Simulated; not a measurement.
# BaTiO3, HSE06: a self-consistent calculation at fixed positions

Program: an electronic-structure code (development build), plane waves with its own PAW datasets. The cell matches entry 9014273 of the Crystallography Open Database, at 0.961 times its volume per atom.

## Input

Lengths are in Å, energies in eV and positions fractional. Keys for the starting density, mixing and convergence are left out.

```yaml
crystal:
  lattice:
    - [3.93378458, 0.0, 0.0]
    - [0.0, 3.93378458, 0.0]
    - [0.0, 0.0, 3.9732606]
  atoms:
    - { symbol: Ba, position: [0.0, 0.0, 0.0] }
    - { symbol: Ti, position: [0.5, 0.5, 0.265], spin: 1.0 }
    - { symbol: O, position: [0.5, 0.5, 0.977] }
    - { symbol: O, position: [0.5, 0.0, 0.236] }
    - { symbol: O, position: [0.0, 0.5, 0.236] }
kpoints:
  mp_grid: { grid: [3, 3, 3], shift: [0, 0, 0] }
magnetization:
  spin_polarized: true
scf:
  occupations: { method: gaussian, width: 0.0187 }
hamiltonian:
  pseudopotentials: { kind: paw }
  xc: hse06
basis:
  ecutwfc: 420
```

## Result

The hybrid ran on the mesh above. Its free energy and density were then corrected to a 5×5×5 mesh, by adding the change that a PBE run showed between the two meshes.

- Free energy: -10144.3023 eV per cell, -2028.8605 eV per atom (its zero depends on the PAW datasets)
- Valence electrons: 40
- k-points at the start of the run: 6
- Spin: collinear, with every site's spin moment under 0.01 μB

Electrons near each atom are the smooth valence density's integral over a sphere (radii in Å: Ba 1.40, Ti 1.40, O 0.95). The spheres may overlap, only waves up to 11 Å⁻¹ are summed, and the values aren't ionic charges.

| Atom | Electrons |
|---|---|
| Ba 1 | 8.05 |
| Ti 2 | 15.70 |
| O 3 | 7.47 |
| O 4 | 5.97 |
| O 5 | 5.97 |

Long-wave Fourier components of the smooth valence density, as its integral over the cell times exp(-iG·r), in electrons:

| h k l | d, Å | Re | Im |
|---|---|---|---|
| 0 0 1 | 3.973 | 10.4 | -18.5 |
| 0 1 0 | 3.934 | -8.49 | 0.00 |
| 1 0 0 | 3.934 | -8.49 | 0.00 |
| 0 1 1 | 2.796 | -0.43 | 6.44 |
| 0 1 -1 | 2.796 | -0.43 | -6.44 |
| 1 0 1 | 2.796 | -0.43 | 6.44 |
| 1 0 -1 | 2.796 | -0.43 | -6.44 |
| 1 1 0 | 2.782 | 5.50 | 0.00 |
| 1 -1 0 | 2.782 | 5.50 | 0.00 |
| 1 1 1 | 2.279 | 4.06 | 2.05 |
| 1 1 -1 | 2.279 | 4.06 | -2.05 |
| 1 -1 1 | 2.279 | 4.06 | 2.05 |
| 1 -1 -1 | 2.279 | 4.06 | -2.05 |
| 0 0 2 | 1.987 | -6.83 | 0.94 |

This state isn't known to be the ground state. A hybrid can settle in a wrong state on a partly filled d or f shell, so these values are doubtful.
